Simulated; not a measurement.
# Ba2LaCu3O7H, PBE: a self-consistent calculation at fixed positions

Program: an electronic-structure code (development build), plane waves with its own PAW datasets. The cell is a crystal's, with a point defect. It was generated, and needn't be a real material.

## Input

Lengths are in Å, energies in eV and positions fractional. Keys for the starting density, mixing and convergence are left out.

```yaml
crystal:
  lattice:
    - [3.917026, 0.00674, 0.030113]
    - [0.006859, 3.881146, -0.011799]
    - [0.091882, -0.035374, 11.677992]
  atoms:
    - { symbol: Ba, position: [0.471707, 0.484915, 0.190927] }
    - { symbol: Ba, position: [0.516024, 0.502028, 0.82764] }
    - { symbol: La, position: [0.492308, 0.503645, 0.503915] }
    - { symbol: Cu, position: [0.034834, 0.975464, 0.004538] }
    - { symbol: Cu, position: [0.031347, 0.963846, 0.34425] }
    - { symbol: Cu, position: [0.025903, 0.996986, 0.63247] }
    - { symbol: O, position: [0.934153, 0.015601, 0.163202] }
    - { symbol: O, position: [0.983039, 0.010708, 0.843145] }
    - { symbol: O, position: [0.501284, 0.013473, 0.398053] }
    - { symbol: O, position: [0.445717, 0.952038, 0.612838] }
    - { symbol: O, position: [0.975903, 0.504745, 0.362458] }
    - { symbol: O, position: [0.972329, 0.467876, 0.633317] }
    - { symbol: O, position: [0.037304, 0.515559, 0.009305] }
    - { symbol: H, position: [0.645797, 0.015802, 0.030357] }
kpoints:
  mp_grid: { grid: [5, 5, 2], shift: [0.0, 0.0, 0.5] }
magnetization:
  spin_polarized: false
scf:
  occupations: { method: fermi_dirac }
  lower_state_search: "off"
hamiltonian:
  pseudopotentials: { kind: paw }
  xc: pbe
basis:
  ecutwfc: 420
```

## Result

- Free energy: -42014.5736 eV per cell, -3001.0410 eV per atom (its zero depends on the PAW datasets)
- Energy extrapolated to zero smearing: -42014.4911 eV per cell
- Valence electrons: 131
- k-points at the start of the run: 25
- Spin: not polarised

Electrons near each atom are the smooth valence density's integral over a sphere (radii in Å: Ba 1.40, La 1.40, Cu 1.40, O 0.95, H 0.66). The spheres may overlap, only waves up to 11 Å⁻¹ are summed, and the values aren't ionic charges.

| Atom | Electrons |
|---|---|
| Ba 1 | 7.46 |
| Ba 2 | 7.40 |
| La 3 | 8.56 |
| Cu 4 | 19.60 |
| Cu 5 | 19.11 |
| Cu 6 | 19.64 |
| O 7 | 5.61 |
| O 8 | 5.58 |
| O 9 | 5.69 |
| O 10 | 5.84 |
| O 11 | 5.69 |
| O 12 | 5.69 |
| O 13 | 5.64 |
| H 14 | 0.61 |

Long-wave Fourier components of the smooth valence density, as its integral over the cell times exp(-iG·r), in electrons:

| h k l | d, Å | Re | Im |
|---|---|---|---|
| 0 0 1 | 11.677 | -10.7 | -2.84 |
| 0 0 2 | 5.838 | 10.5 | -2.43 |
| 1 0 0 | 3.917 | 45.3 | -7.81 |
| 0 0 3 | 3.892 | 36.9 | 6.27 |
| 0 1 0 | 3.881 | 36.6 | 5.82 |
| 1 0 1 | 3.731 | 9.08 | -0.64 |
| 1 0 -1 | 3.696 | 8.22 | 3.02 |
| 0 1 -1 | 3.690 | -3.87 | 0.78 |
| 0 1 1 | 3.676 | -0.26 | -1.33 |
| 1 0 2 | 3.276 | 4.18 | -6.25 |
| 0 1 -2 | 3.241 | 5.88 | 4.31 |
| 1 0 -2 | 3.229 | 5.95 | -1.56 |
| 0 1 2 | 3.223 | 1.08 | 0.14 |
| 0 0 4 | 2.919 | -24.5 | -9.50 |

This state isn't known to be the ground state.
